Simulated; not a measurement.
# BH3, a composed functional: a self-consistent calculation at fixed positions

Program: an electronic-structure code (development build), plane waves with its own PAW datasets. The system is an isolated atom, molecule or cluster in a periodic box.

## Input

Lengths are in Å, energies in eV and positions fractional. Keys for the starting density, mixing and convergence are left out.

```yaml
crystal:
  lattice:
    - [11.895948, 0.0, 0.0]
    - [0.0, 12.262734, 0.0]
    - [0.0, 0.0, 11.866349]
  atoms:
    - { symbol: B, position: [0.487850318, 0.509750696, 0.50034829] }
    - { symbol: H, position: [0.43612885, 0.42308395, 0.498234991] }
    - { symbol: H, position: [0.56387115, 0.523568035, 0.437216698] }
    - { symbol: H, position: [0.463106017, 0.57691605, 0.562783302] }
kpoints:
  mp_grid: { grid: [1, 1, 1], shift: [0.0, 0.0, 0.0] }
magnetization:
  spin_polarized: false
scf:
  occupations: { method: fixed }
  lower_state_search: "off"
hamiltonian:
  pseudopotentials: { kind: paw }
  xc: { exchange: r2scan, correlation: pbe }
basis:
  ecutwfc: 500
```

## Result

- Free energy: -203.8862 eV per cell, -50.9715 eV per atom (its zero depends on the PAW datasets)
- Valence electrons: 6
- k-points at the start of the run: 1
- Spin: not polarised

Electrons near each atom are the smooth valence density's integral over a sphere (radii in Å: B 1.15, H 0.66). The spheres may overlap, only waves up to 11 Å⁻¹ are summed, and the values aren't ionic charges.

| Atom | Electrons |
|---|---|
| B 1 | 3.16 |
| H 2 | 0.78 |
| H 3 | 0.81 |
| H 4 | 0.84 |

Long-wave Fourier components of the smooth valence density, as its integral over the cell times exp(-iG·r), in electrons:

| h k l | d, Å | Re | Im |
|---|---|---|---|
| 0 1 0 | 12.263 | -5.53 | 0.31 |
| 1 0 0 | 11.896 | -5.58 | -0.44 |
| 0 0 1 | 11.866 | -5.62 | -0.01 |
| 1 1 0 | 8.538 | 5.00 | 0.05 |
| 1 -1 0 | 8.538 | 5.29 | 0.68 |
| 0 1 1 | 8.527 | 5.03 | -0.21 |
| 0 1 -1 | 8.527 | 5.33 | -0.30 |
| 1 0 1 | 8.401 | 5.50 | 0.43 |
| 1 0 -1 | 8.401 | 4.96 | 0.44 |
| 1 1 1 | 6.931 | -4.79 | -0.06 |
| 1 1 -1 | 6.931 | -4.57 | -0.14 |
| 1 -1 1 | 6.931 | -5.36 | -0.71 |
| 1 -1 -1 | 6.931 | -4.57 | -0.53 |
| 0 2 0 | 6.131 | 4.30 | -0.55 |

This state isn't known to be the ground state.
